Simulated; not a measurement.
# LaRbO2, a composed functional: a self-consistent calculation at fixed positions

Program: an electronic-structure code (development build), plane waves with its own PAW datasets. The cell matches entry 1534328 of the Crystallography Open Database, at 1.027 times its volume per atom.

## Input

Lengths are in Å, energies in eV and positions fractional. Keys for the starting density, mixing and convergence are left out.

```yaml
crystal:
  lattice:
    - [3.772636, 0.0, 0.0]
    - [-1.886318, 3.267199, 0.0]
    - [0.0, -2.178129, 6.605563]
  atoms:
    - { symbol: La, position: [0.5, 0.0, 0.5] }
    - { symbol: Rb, position: [0.0, 0.0, 0.0] }
    - { symbol: O, position: [0.22, 0.44, 0.66] }
    - { symbol: O, position: [0.78, 0.56, 0.34] }
kpoints:
  mp_grid: { grid: [6, 6, 3], shift: [0.0, 0.0, 0.0] }
magnetization:
  spin_polarized: false
scf:
  occupations: { method: fermi_dirac }
  lower_state_search: "off"
hamiltonian:
  pseudopotentials: { kind: paw }
  xc: { exchange: r2scan, correlation: pbesol }
basis:
  ecutwfc: 500
```

## Result

- Free energy: -10705.3871 eV per cell, -2676.3468 eV per atom (its zero depends on the PAW datasets)
- Energy extrapolated to zero smearing: -10705.3871 eV per cell
- Valence electrons: 32
- k-points at the start of the run: 34
- Spin: not polarised

Electrons near each atom are the smooth valence density's integral over a sphere (radii in Å: La 1.40, Rb 1.40, O 0.95). The spheres may overlap, only waves up to 11 Å⁻¹ are summed, and the values aren't ionic charges.

| Atom | Electrons |
|---|---|
| La 1 | 8.30 |
| Rb 2 | 7.48 |
| O 3 | 5.69 |
| O 4 | 5.69 |

Long-wave Fourier components of the smooth valence density, as its integral over the cell times exp(-iG·r), in electrons:

| h k l | d, Å | Re | Im |
|---|---|---|---|
| 0 0 1 | 6.606 | -7.60 | 0.00 |
| 0 0 2 | 3.303 | 5.10 | 0.00 |
| 1 0 0 | 3.224 | 1.87 | 0.00 |
| 1 -1 0 | 3.224 | 1.87 | 0.00 |
| 0 1 -1 | 3.224 | 1.87 | 0.00 |
| 0 1 0 | 3.103 | -0.20 | 0.00 |
| 1 0 -1 | 3.103 | -0.20 | 0.00 |
| 1 -1 1 | 3.103 | -0.20 | 0.00 |
| 1 0 1 | 2.728 | 13.5 | 0.00 |
| 1 -1 -1 | 2.728 | 13.5 | 0.00 |
| 0 1 -2 | 2.728 | 13.5 | 0.00 |
| 0 1 1 | 2.521 | 6.72 | 0.00 |
| 1 0 -2 | 2.521 | 6.72 | 0.00 |
| 1 -1 2 | 2.521 | 6.72 | 0.00 |

This state isn't known to be the ground state.
